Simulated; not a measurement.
# Y2Os4Si4, a composed functional: a self-consistent calculation at fixed positions

Program: an electronic-structure code (development build), plane waves with its own PAW datasets. The cell is strained, with displaced atoms. It was generated, and needn't be a real material.

## Input

Lengths are in Å, energies in eV and positions fractional. Keys for the starting density, mixing and convergence are left out.

```yaml
crystal:
  lattice:
    - [-1.996543, 2.043135, 4.573993]
    - [4.029567, -0.017207, 0.022911]
    - [1.962128, 6.172912, -4.607245]
  atoms:
    - { symbol: "Y", position: [0.961633, 0.000345, 0.976225] }
    - { symbol: "Y", position: [0.425664, 0.944525, 0.495718] }
    - { symbol: Os, position: [0.080838, 0.27022, 0.612166] }
    - { symbol: Os, position: [0.584685, 0.169067, 0.124937] }
    - { symbol: Os, position: [0.338705, 0.785539, 0.870316] }
    - { symbol: Os, position: [0.870546, 0.675236, 0.395436] }
    - { symbol: Si, position: [0.020165, 0.371612, 0.305133] }
    - { symbol: Si, position: [0.562555, 0.393868, 0.807341] }
    - { symbol: Si, position: [0.430273, 0.565134, 0.184085] }
    - { symbol: Si, position: [0.928388, 0.645504, 0.674543] }
kpoints:
  mp_grid: { grid: [4, 5, 3], shift: [0.5, 0.5, 0.5] }
magnetization:
  spin_polarized: false
scf:
  occupations: { method: fermi_dirac }
  lower_state_search: "off"
hamiltonian:
  pseudopotentials: { kind: paw }
  xc: { exchange: rpw86, correlation: pbe }
basis:
  ecutwfc: 420
```

## Result

- Free energy: -56205.7281 eV per cell, -5620.5728 eV per atom (its zero depends on the PAW datasets)
- Energy extrapolated to zero smearing: -56205.6556 eV per cell
- Valence electrons: 102
- k-points at the start of the run: 30
- Spin: not polarised

Electrons near each atom are the smooth valence density's integral over a sphere (radii in Å: Y 1.40, Os 1.40, Si 1.40). The spheres may overlap, only waves up to 11 Å⁻¹ are summed, and the values aren't ionic charges.

| Atom | Electrons |
|---|---|
| Y 1 | 9.05 |
| Y 2 | 9.12 |
| Os 3 | 15.61 |
| Os 4 | 15.43 |
| Os 5 | 15.38 |
| Os 6 | 15.77 |
| Si 7 | 4.83 |
| Si 8 | 4.17 |
| Si 9 | 4.48 |
| Si 10 | 5.20 |

Long-wave Fourier components of the smooth valence density, as its integral over the cell times exp(-iG·r), in electrons:

| h k l | d, Å | Re | Im |
|---|---|---|---|
| 0 0 1 | 7.523 | -2.58 | 1.92 |
| 1 0 0 | 4.891 | 3.01 | -2.34 |
| 1 0 -1 | 4.593 | -34.6 | -6.03 |
| 0 0 2 | 3.761 | 11.8 | 1.63 |
| 1 0 1 | 3.739 | 2.03 | 4.41 |
| 0 1 0 | 3.706 | 8.71 | 2.00 |
| 1 -1 -1 | 3.675 | 8.36 | 0.55 |
| 1 -1 0 | 3.551 | -11.4 | -1.82 |
| 0 1 1 | 3.543 | 8.06 | -0.16 |
| 1 0 -2 | 3.365 | 2.50 | -2.77 |
| 0 1 -1 | 3.142 | 11.2 | -2.30 |
| 1 -1 -2 | 3.098 | -7.62 | 0.07 |
| 1 -1 1 | 2.889 | -17.8 | 1.94 |
| 0 1 2 | 2.865 | -20.2 | -1.03 |

This state isn't known to be the ground state.
